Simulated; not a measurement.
# Ni2Na2F6, LDA +U: a self-consistent calculation at fixed positions

Program: an electronic-structure code (development build), plane waves with its own PAW datasets. The cell matches entry 2300484 of the Crystallography Open Database, at 0.979 times its volume per atom.

## Input

Lengths are in Å, energies in eV and positions fractional. Keys for the starting density, mixing and convergence are left out.

```yaml
crystal:
  lattice:
    - [3.008362, 0.0, 0.0]
    - [1.504181, -4.991791, 0.0]
    - [0.0, 0.0, -7.342452]
  atoms:
    - { symbol: Ni, position: [0.0, 0.0, 0.0], spin: 2.0 }
    - { symbol: Ni, position: [0.0, 0.0, 0.5], spin: -2.0 }
    - { symbol: Na, position: [0.254, 0.492, 0.75], spin: 0.0 }
    - { symbol: Na, position: [0.746, 0.508, 0.25], spin: 0.0 }
    - { symbol: F, position: [0.9276, 0.1448, 0.75], spin: 0.0 }
    - { symbol: F, position: [0.0724, 0.8552, 0.25], spin: 0.0 }
    - { symbol: F, position: [0.6273, 0.7454, 0.9424], spin: 0.0 }
    - { symbol: F, position: [0.3727, 0.2546, 0.4424], spin: 0.0 }
    - { symbol: F, position: [0.3727, 0.2546, 0.0576], spin: 0.0 }
    - { symbol: F, position: [0.6273, 0.7454, 0.5576], spin: 0.0 }
kpoints:
  mp_grid: { grid: [6, 4, 3], shift: [0.0, 0.0, 0.5] }
magnetization:
  spin_polarized: true
scf:
  occupations: { method: fermi_dirac }
hamiltonian:
  pseudopotentials: { kind: paw }
  xc: lda
  hubbard:
    projectors: atomic
    sites: [{ species: Ni, l: d, u_eff: 2.01 }]
    double_counting: amf
basis:
  ecutwfc: 420
```

## Result

- Free energy: -19247.7645 eV per cell, -1924.7764 eV per atom (its zero depends on the PAW datasets)
- Energy extrapolated to zero smearing: -19247.7645 eV per cell
- Valence electrons: 96
- k-points at the start of the run: 38
- Spin: collinear
- Total spin moment of the cell: about 0.0 μB

Electrons near each atom are the smooth valence density's integral over a sphere (radii in Å: Ni 1.38, Na 1.40, F 0.96). The spheres may overlap, only waves up to 11 Å⁻¹ are summed, and the values aren't ionic charges. The spin moments are the program's own, from other spheres that don't overlap.

| Atom | Electrons | Spin moment, μB |
|---|---|---|
| Ni 1 | 17.75 | 1.64 |
| Ni 2 | 17.75 | -1.64 |
| Na 3 | 8.37 | 0.00 |
| Na 4 | 8.37 | 0.00 |
| F 5 | 6.71 | 0.00 |
| F 6 | 6.71 | 0.00 |
| F 7 | 6.69 | 0.09 |
| F 8 | 6.69 | -0.09 |
| F 9 | 6.69 | 0.09 |
| F 10 | 6.69 | -0.09 |

Long-wave Fourier components of the smooth valence density, as its integral over the cell times exp(-iG·r), in electrons:

| h k l | d, Å | Re | Im |
|---|---|---|---|
| 0 1 0 | 4.992 | 23.3 | 0.00 |
| 0 1 1 | 4.128 | 1.78 | 0.00 |
| 0 1 -1 | 4.128 | -1.78 | 0.00 |
| 0 0 2 | 3.671 | 20.6 | 0.00 |
| 0 1 2 | 2.958 | 32.7 | 0.00 |
| 0 1 -2 | 2.958 | 32.7 | 0.00 |
| 1 0 0 | 2.880 | 20.6 | 0.00 |
| 1 1 0 | 2.880 | 20.6 | 0.00 |
| 1 0 1 | 2.682 | 2.97 | 0.00 |
| 1 0 -1 | 2.682 | -2.97 | 0.00 |
| 1 1 1 | 2.682 | -2.97 | 0.00 |
| 1 1 -1 | 2.682 | 2.97 | 0.00 |
| 0 2 0 | 2.496 | 14.7 | 0.00 |
| 0 2 1 | 2.363 | 8.18 | 0.00 |

This state isn't known to be the ground state.
